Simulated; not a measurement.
# Sb2YbMg2, PBE: a self-consistent calculation at fixed positions

Program: an electronic-structure code (development build), plane waves with its own PAW datasets. The cell is strained, with displaced atoms. It was generated, and needn't be a real material.

## Input

Lengths are in Å, energies in eV and positions fractional. Keys for the starting density, mixing and convergence are left out.

```yaml
crystal:
  lattice:
    - [4.489119, -0.00323, 0.002702]
    - [-2.247357, 3.878328, -0.003492]
    - [0.004381, -0.004009, 7.279241]
  atoms:
    - { symbol: Sb, position: [0.655503, 0.344225, 0.211165] }
    - { symbol: Sb, position: [0.290189, 0.647341, 0.776954] }
    - { symbol: Yb, position: [0.960781, 0.036306, 0.008914] }
    - { symbol: Mg, position: [0.642114, 0.369468, 0.650454] }
    - { symbol: Mg, position: [0.319662, 0.678974, 0.351099] }
kpoints:
  mp_grid: { grid: [5, 5, 3], shift: [0.5, 0.5, 0.5] }
magnetization:
  spin_polarized: false
scf:
  occupations: { method: fermi_dirac }
  lower_state_search: "off"
hamiltonian:
  pseudopotentials: { kind: paw }
  xc: pbe
basis:
  ecutwfc: 420
```

## Result

- Free energy: -30614.2413 eV per cell, -6122.8483 eV per atom (its zero depends on the PAW datasets)
- Energy extrapolated to zero smearing: -30614.2119 eV per cell
- Valence electrons: 74
- k-points at the start of the run: 38
- Spin: not polarised

Electrons near each atom are the smooth valence density's integral over a sphere (radii in Å: Sb 1.40, Yb 1.40, Mg 1.40). The spheres may overlap, only waves up to 11 Å⁻¹ are summed, and the values aren't ionic charges.

| Atom | Electrons |
|---|---|
| Sb 1 | 13.39 |
| Sb 2 | 13.38 |
| Yb 3 | 22.17 |
| Mg 4 | 8.98 |
| Mg 5 | 8.95 |

Long-wave Fourier components of the smooth valence density, as its integral over the cell times exp(-iG·r), in electrons:

| h k l | d, Å | Re | Im |
|---|---|---|---|
| 0 0 1 | 7.279 | 16.8 | -0.97 |
| 1 -1 0 | 3.887 | -0.20 | 5.33 |
| 1 0 0 | 3.882 | 1.20 | 2.07 |
| 0 1 0 | 3.877 | -2.99 | -3.25 |
| 0 0 2 | 3.640 | -5.54 | -3.42 |
| 1 -1 1 | 3.431 | 11.7 | 7.68 |
| 1 -1 -1 | 3.427 | 22.6 | 8.45 |
| 1 0 1 | 3.426 | 27.5 | 6.03 |
| 1 0 -1 | 3.425 | 12.5 | 4.56 |
| 0 1 -1 | 3.423 | 25.9 | -2.44 |
| 0 1 1 | 3.420 | 13.6 | -8.48 |
| 1 -1 2 | 2.659 | 6.43 | 3.23 |
| 1 0 2 | 2.656 | 39.5 | 6.32 |
| 0 1 -2 | 2.655 | 41.4 | -4.23 |

This state isn't known to be the ground state.
